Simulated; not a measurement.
# Ta4Pd2Se10, r2SCAN: a self-consistent calculation at fixed positions

Program: an electronic-structure code (development build), plane waves with its own PAW datasets. The cell is a known structure type with other elements put in, at an estimated volume. It was generated, and needn't be a real material.

## Input

Lengths are in Å, energies in eV and positions fractional. Keys for the starting density, mixing and convergence are left out.

```yaml
crystal:
  lattice:
    - [3.500442, 0.0, 0.0]
    - [0.0, 5.969186, 0.0]
    - [0.0, 0.0, 15.798331]
  atoms:
    - { symbol: Ta, position: [0.25, 0.4822, 0.11304] }
    - { symbol: Ta, position: [0.75, 0.5178, 0.61304] }
    - { symbol: Ta, position: [0.75, 0.5178, 0.88696] }
    - { symbol: Ta, position: [0.25, 0.4822, 0.38696] }
    - { symbol: Pd, position: [0.75, 0.471, 0.25] }
    - { symbol: Pd, position: [0.25, 0.529, 0.75] }
    - { symbol: Se, position: [0.25, 0.255, 0.5365] }
    - { symbol: Se, position: [0.75, 0.745, 0.0365] }
    - { symbol: Se, position: [0.75, 0.745, 0.4635] }
    - { symbol: Se, position: [0.25, 0.255, 0.9635] }
    - { symbol: Se, position: [0.75, 0.177, 0.14863] }
    - { symbol: Se, position: [0.25, 0.823, 0.64863] }
    - { symbol: Se, position: [0.25, 0.823, 0.85137] }
    - { symbol: Se, position: [0.75, 0.177, 0.35137] }
    - { symbol: Se, position: [0.75, 0.262, 0.75] }
    - { symbol: Se, position: [0.25, 0.738, 0.25] }
kpoints:
  mp_grid: { grid: [5, 3, 2], shift: [0.5, 0.0, 0.0] }
magnetization:
  spin_polarized: false
scf:
  occupations: { method: fermi_dirac }
  lower_state_search: "off"
hamiltonian:
  pseudopotentials: { kind: paw }
  xc: r2scan
basis:
  ecutwfc: 500
```

## Result

- Free energy: -108541.0556 eV per cell, -6783.8160 eV per atom (its zero depends on the PAW datasets)
- Energy extrapolated to zero smearing: -108541.0103 eV per cell
- Valence electrons: 248
- k-points at the start of the run: 12
- Spin: not polarised

Electrons near each atom are the smooth valence density's integral over a sphere (radii in Å: Ta 1.40, Pd 1.40, Se 1.40). The spheres may overlap, only waves up to 11 Å⁻¹ are summed, and the values aren't ionic charges.

| Atom | Electrons |
|---|---|
| Ta 1 | 11.15 |
| Ta 2 | 11.15 |
| Ta 3 | 11.15 |
| Ta 4 | 11.15 |
| Pd 5 | 17.96 |
| Pd 6 | 17.96 |
| Se 7 | 15.14 |
| Se 8 | 15.14 |
| Se 9 | 15.14 |
| Se 10 | 15.14 |
| Se 11 | 15.21 |
| Se 12 | 15.21 |
| Se 13 | 15.21 |
| Se 14 | 15.21 |
| Se 15 | 15.35 |
| Se 16 | 15.35 |

Long-wave Fourier components of the smooth valence density, as its integral over the cell times exp(-iG·r), in electrons:

| h k l | d, Å | Re | Im |
|---|---|---|---|
| 0 0 2 | 7.899 | -20.3 | 0.00 |
| 0 1 0 | 5.969 | -52.1 | 0.00 |
| 0 1 1 | 5.584 | -8.44 | 0.00 |
| 0 1 -1 | 5.584 | 8.44 | 0.00 |
| 0 1 2 | 4.762 | 17.2 | 0.00 |
| 0 1 -2 | 4.762 | 17.2 | 0.00 |
| 0 0 4 | 3.950 | 9.43 | 0.00 |
| 0 1 3 | 3.949 | -6.34 | 0.00 |
| 0 1 -3 | 3.949 | 6.34 | 0.00 |
| 1 0 1 | 3.418 | 31.0 | 0.00 |
| 1 0 -1 | 3.418 | -31.0 | 0.00 |
| 0 1 4 | 3.294 | -16.7 | 0.00 |
| 0 1 -4 | 3.294 | -16.7 | 0.00 |
| 1 1 0 | 3.019 | 18.5 | 0.00 |

This state isn't known to be the ground state.
